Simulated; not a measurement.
# Ca2Os4, PBE: a self-consistent calculation at fixed positions

Program: an electronic-structure code (development build), plane waves with its own PAW datasets. The cell is a known structure type with other elements put in, then strained and with its atoms displaced. It was generated, and needn't be a real material.

## Input

Lengths are in Å, energies in eV and positions fractional. Keys for the starting density, mixing and convergence are left out.

```yaml
crystal:
  lattice:
    - [0.074179, 3.782406, 3.791164]
    - [3.689796, 0.072899, 3.792444]
    - [3.760195, 3.854085, 0.0025]
  atoms:
    - { symbol: Ca, position: [0.005193, 0.997377, 0.942696] }
    - { symbol: Ca, position: [0.26469, 0.283136, 0.276129] }
    - { symbol: Os, position: [0.607115, 0.608777, 0.695586] }
    - { symbol: Os, position: [0.159489, 0.623079, 0.607642] }
    - { symbol: Os, position: [0.561428, 0.667717, 0.16036] }
    - { symbol: Os, position: [0.609505, 0.131098, 0.600075] }
kpoints:
  mp_grid: { grid: [4, 4, 4], shift: [0.0, 0.5, 0.0] }
magnetization:
  spin_polarized: false
scf:
  occupations: { method: fermi_dirac }
  lower_state_search: "off"
hamiltonian:
  pseudopotentials: { kind: paw }
  xc: pbe
basis:
  ecutwfc: 420
```

## Result

- Free energy: -49168.9955 eV per cell, -8194.8326 eV per atom (its zero depends on the PAW datasets)
- Energy extrapolated to zero smearing: -49168.8929 eV per cell
- Valence electrons: 84
- k-points at the start of the run: 32
- Spin: not polarised

Electrons near each atom are the smooth valence density's integral over a sphere (radii in Å: Ca 1.40, Os 1.40). The spheres may overlap, only waves up to 11 Å⁻¹ are summed, and the values aren't ionic charges.

| Atom | Electrons |
|---|---|
| Ca 1 | 8.81 |
| Ca 2 | 8.85 |
| Os 3 | 15.06 |
| Os 4 | 15.28 |
| Os 5 | 15.18 |
| Os 6 | 15.07 |

Long-wave Fourier components of the smooth valence density, as its integral over the cell times exp(-iG·r), in electrons:

| h k l | d, Å | Re | Im |
|---|---|---|---|
| 1 1 1 | 4.391 | -4.61 | -10.2 |
| 0 0 1 | 4.387 | -11.1 | 11.2 |
| 0 1 0 | 4.277 | -9.82 | 10.5 |
| 1 0 0 | 4.275 | -16.7 | 1.96 |
| 1 1 0 | 3.791 | 5.74 | 1.94 |
| 1 0 1 | 3.780 | -1.73 | 4.55 |
| 0 1 1 | 3.686 | 1.50 | 4.22 |
| 1 1 2 | 2.691 | 9.50 | 10.9 |
| 2 1 1 | 2.677 | 8.73 | 7.25 |
| 0 1 -1 | 2.676 | 8.84 | 3.23 |
| 1 2 1 | 2.644 | 8.08 | -5.04 |
| 1 0 -1 | 2.641 | 10.2 | 0.10 |
| 1 -1 0 | 2.589 | 8.35 | 5.92 |
| 2 1 2 | 2.300 | 4.37 | -14.4 |

This state isn't known to be the ground state.
